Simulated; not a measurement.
# Dy4Pt4Si4, PBE: a self-consistent calculation at fixed positions

Program: an electronic-structure code (development build), plane waves with its own PAW datasets. The cell matches entry 1521735 of the Crystallography Open Database, at 1.034 times its volume per atom.

## Input

Lengths are in Å, energies in eV and positions fractional. Keys for the starting density, mixing and convergence are left out.

```yaml
crystal:
  lattice:
    - [7.026131, 0.0, 0.0]
    - [0.0, 4.298803, 0.0]
    - [0.0, 0.0, 7.502427]
  atoms:
    - { symbol: Dy, position: [0.006, 0.25, 0.6978] }
    - { symbol: Dy, position: [0.494, 0.75, 0.1978] }
    - { symbol: Dy, position: [0.506, 0.25, 0.8022] }
    - { symbol: Dy, position: [0.994, 0.75, 0.3022] }
    - { symbol: Pt, position: [0.193, 0.25, 0.086] }
    - { symbol: Pt, position: [0.307, 0.75, 0.586] }
    - { symbol: Pt, position: [0.693, 0.25, 0.414] }
    - { symbol: Pt, position: [0.807, 0.75, 0.914] }
    - { symbol: Si, position: [0.305, 0.25, 0.431] }
    - { symbol: Si, position: [0.195, 0.75, 0.931] }
    - { symbol: Si, position: [0.805, 0.25, 0.069] }
    - { symbol: Si, position: [0.695, 0.75, 0.569] }
kpoints:
  mp_grid: { grid: [3, 4, 3], shift: [0.5, 0.5, 0.5] }
magnetization:
  spin_polarized: false
scf:
  occupations: { method: fermi_dirac }
  lower_state_search: "off"
hamiltonian:
  pseudopotentials: { kind: paw }
  xc: pbe
basis:
  ecutwfc: 420
```

## Result

- Free energy: -95055.6021 eV per cell, -7921.3002 eV per atom (its zero depends on the PAW datasets)
- Energy extrapolated to zero smearing: -95054.0895 eV per cell
- Valence electrons: 168
- k-points at the start of the run: 8
- Spin: not polarised

Electrons near each atom are the smooth valence density's integral over a sphere (radii in Å: Dy 1.40, Pt 1.40, Si 1.40). The spheres may overlap, only waves up to 11 Å⁻¹ are summed, and the values aren't ionic charges.

| Atom | Electrons |
|---|---|
| Dy 1 | 17.96 |
| Dy 2 | 17.96 |
| Dy 3 | 17.96 |
| Dy 4 | 17.96 |
| Pt 5 | 17.15 |
| Pt 6 | 17.15 |
| Pt 7 | 17.15 |
| Pt 8 | 17.15 |
| Si 9 | 3.54 |
| Si 10 | 3.54 |
| Si 11 | 3.54 |
| Si 12 | 3.54 |

Long-wave Fourier components of the smooth valence density, as its integral over the cell times exp(-iG·r), in electrons:

| h k l | d, Å | Re | Im |
|---|---|---|---|
| 1 0 1 | 5.128 | -0.17 | 0.00 |
| 1 0 -1 | 5.128 | -0.17 | 0.00 |
| 0 0 2 | 3.751 | -17.2 | 0.00 |
| 0 1 1 | 3.730 | 25.5 | 0.00 |
| 0 1 -1 | 3.730 | -25.5 | 0.00 |
| 2 0 0 | 3.513 | 13.7 | 0.00 |
| 1 0 2 | 3.309 | -36.4 | 0.00 |
| 1 0 -2 | 3.309 | 36.4 | 0.00 |
| 1 1 1 | 3.295 | -32.5 | 0.00 |
| 1 1 -1 | 3.295 | -32.5 | 0.00 |
| 1 -1 1 | 3.295 | 32.5 | 0.00 |
| 1 -1 -1 | 3.295 | 32.5 | 0.00 |
| 2 0 1 | 3.182 | -10.3 | 0.00 |
| 2 0 -1 | 3.182 | 10.3 | 0.00 |

This state isn't known to be the ground state.
